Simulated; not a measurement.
# Ni2ScSn, r2SCAN: a self-consistent calculation at fixed positions

Program: an electronic-structure code (development build), plane waves with its own PAW datasets. The cell is a known structure type with other elements put in, at an estimated volume. It was generated, and needn't be a real material.

## Input

Lengths are in Å, energies in eV and positions fractional. Keys for the starting density, mixing and convergence are left out.

```yaml
crystal:
  lattice:
    - [0.0, 3.051433, 3.051433]
    - [3.051433, 0.0, 3.051433]
    - [3.051433, 3.051433, 0.0]
  atoms:
    - { symbol: Ni, position: [0.25, 0.25, 0.25] }
    - { symbol: Ni, position: [0.75, 0.75, 0.75] }
    - { symbol: Sc, position: [0.5, 0.5, 0.5] }
    - { symbol: Sn, position: [0.0, 0.0, 0.0] }
kpoints:
  mp_grid: { grid: [5, 5, 5], shift: [0.0, 0.0, 0.0] }
magnetization:
  spin_polarized: false
scf:
  occupations: { method: gaussian, width: 0.2309 }
  lower_state_search: "off"
hamiltonian:
  pseudopotentials: { kind: paw }
  xc: r2scan
basis:
  ecutwfc: 500
```

## Result

- Free energy: -19871.9048 eV per cell, -4967.9762 eV per atom (its zero depends on the PAW datasets)
- Energy extrapolated to zero smearing: -19871.8638 eV per cell
- Valence electrons: 61
- k-points at the start of the run: 10
- Spin: not polarised

Electrons near each atom are the smooth valence density's integral over a sphere (radii in Å: Ni 1.38, Sc 1.40, Sn 1.40). The spheres may overlap, only waves up to 11 Å⁻¹ are summed, and the values aren't ionic charges.

| Atom | Electrons |
|---|---|
| Ni 1 | 17.84 |
| Ni 2 | 17.84 |
| Sc 3 | 9.93 |
| Sn 4 | 12.67 |

Long-wave Fourier components of the smooth valence density, as its integral over the cell times exp(-iG·r), in electrons:

| h k l | d, Å | Re | Im |
|---|---|---|---|
| 0 0 1 | 3.523 | 2.08 | 0.00 |
| 0 1 0 | 3.523 | 2.08 | 0.00 |
| 1 0 0 | 3.523 | 2.08 | 0.00 |
| 1 1 1 | 3.523 | 2.08 | 0.00 |
| 0 1 1 | 3.051 | -12.9 | 0.00 |
| 1 0 1 | 3.051 | -12.9 | 0.00 |
| 1 1 0 | 3.051 | -12.9 | 0.00 |
| 1 2 1 | 2.158 | 32.5 | 0.00 |
| 2 1 1 | 2.158 | 32.5 | 0.00 |
| 0 1 -1 | 2.158 | 32.5 | 0.00 |
| 1 0 -1 | 2.158 | 32.5 | 0.00 |
| 1 1 2 | 2.158 | 32.5 | 0.00 |
| 1 -1 0 | 2.158 | 32.5 | 0.00 |
| 0 1 2 | 1.840 | 1.04 | 0.00 |

This state isn't known to be the ground state.
